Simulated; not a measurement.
# SCH4, a composed functional: a self-consistent calculation at fixed positions

Program: an electronic-structure code (development build), plane waves with its own PAW datasets. The system is an isolated atom, molecule or cluster in a periodic box.

## Input

Lengths are in Å, energies in eV and positions fractional. Keys for the starting density, mixing and convergence are left out.

```yaml
crystal:
  lattice:
    - [13.410057, 0.0, 0.0]
    - [0.0, 13.2473, 0.0]
    - [0.0, 0.0, 13.438615]
  atoms:
    - { symbol: S, position: [0.453763052, 0.589559902, 0.520161907] }
    - { symbol: C, position: [0.51901148, 0.474168666, 0.47093137] }
    - { symbol: H, position: [0.405458611, 0.54382626, 0.595403015] }
    - { symbol: H, position: [0.481651755, 0.454770186, 0.404596985] }
    - { symbol: H, position: [0.594541389, 0.494874969, 0.45862591] }
    - { symbol: H, position: [0.508556389, 0.410440098, 0.528993523] }
kpoints:
  mp_grid: { grid: [1, 1, 1], shift: [0.0, 0.0, 0.0] }
magnetization:
  spin_polarized: false
scf:
  occupations: { method: fermi_dirac, width: 0.0278 }
  lower_state_search: "off"
hamiltonian:
  pseudopotentials: { kind: paw }
  xc: { exchange: r2scan, correlation: pbesol }
basis:
  ecutwfc: 500
```

## Result

- Free energy: -1226.2926 eV per cell, -204.3821 eV per atom (its zero depends on the PAW datasets)
- Energy extrapolated to zero smearing: -1226.2926 eV per cell
- Valence electrons: 14
- k-points at the start of the run: 1
- Spin: not polarised

Electrons near each atom are the smooth valence density's integral over a sphere (radii in Å: S 1.32, C 1.06, H 0.66). The spheres may overlap, only waves up to 11 Å⁻¹ are summed, and the values aren't ionic charges.

| Atom | Electrons |
|---|---|
| S 1 | 5.60 |
| C 2 | 4.44 |
| H 3 | 0.77 |
| H 4 | 0.93 |
| H 5 | 0.92 |
| H 6 | 0.80 |

Long-wave Fourier components of the smooth valence density, as its integral over the cell times exp(-iG·r), in electrons:

| h k l | d, Å | Re | Im |
|---|---|---|---|
| 0 0 1 | 13.439 | -13.1 | -0.05 |
| 1 0 0 | 13.410 | -12.9 | -1.27 |
| 0 1 0 | 13.247 | -12.3 | 2.01 |
| 1 0 1 | 9.492 | 12.7 | 1.25 |
| 1 0 -1 | 9.492 | 11.5 | 1.01 |
| 0 1 1 | 9.434 | 10.8 | -1.71 |
| 0 1 -1 | 9.434 | 12.2 | -2.09 |
| 1 1 0 | 9.424 | 12.5 | -0.79 |
| 1 -1 0 | 9.424 | 10.3 | 2.70 |
| 1 1 1 | 7.716 | -11.6 | 0.72 |
| 1 1 -1 | 7.716 | -11.8 | 0.91 |
| 1 -1 1 | 7.716 | -10.8 | -2.87 |
| 1 -1 -1 | 7.716 | -8.44 | -2.09 |
| 0 0 2 | 6.719 | 10.7 | 0.15 |

This state isn't known to be the ground state.
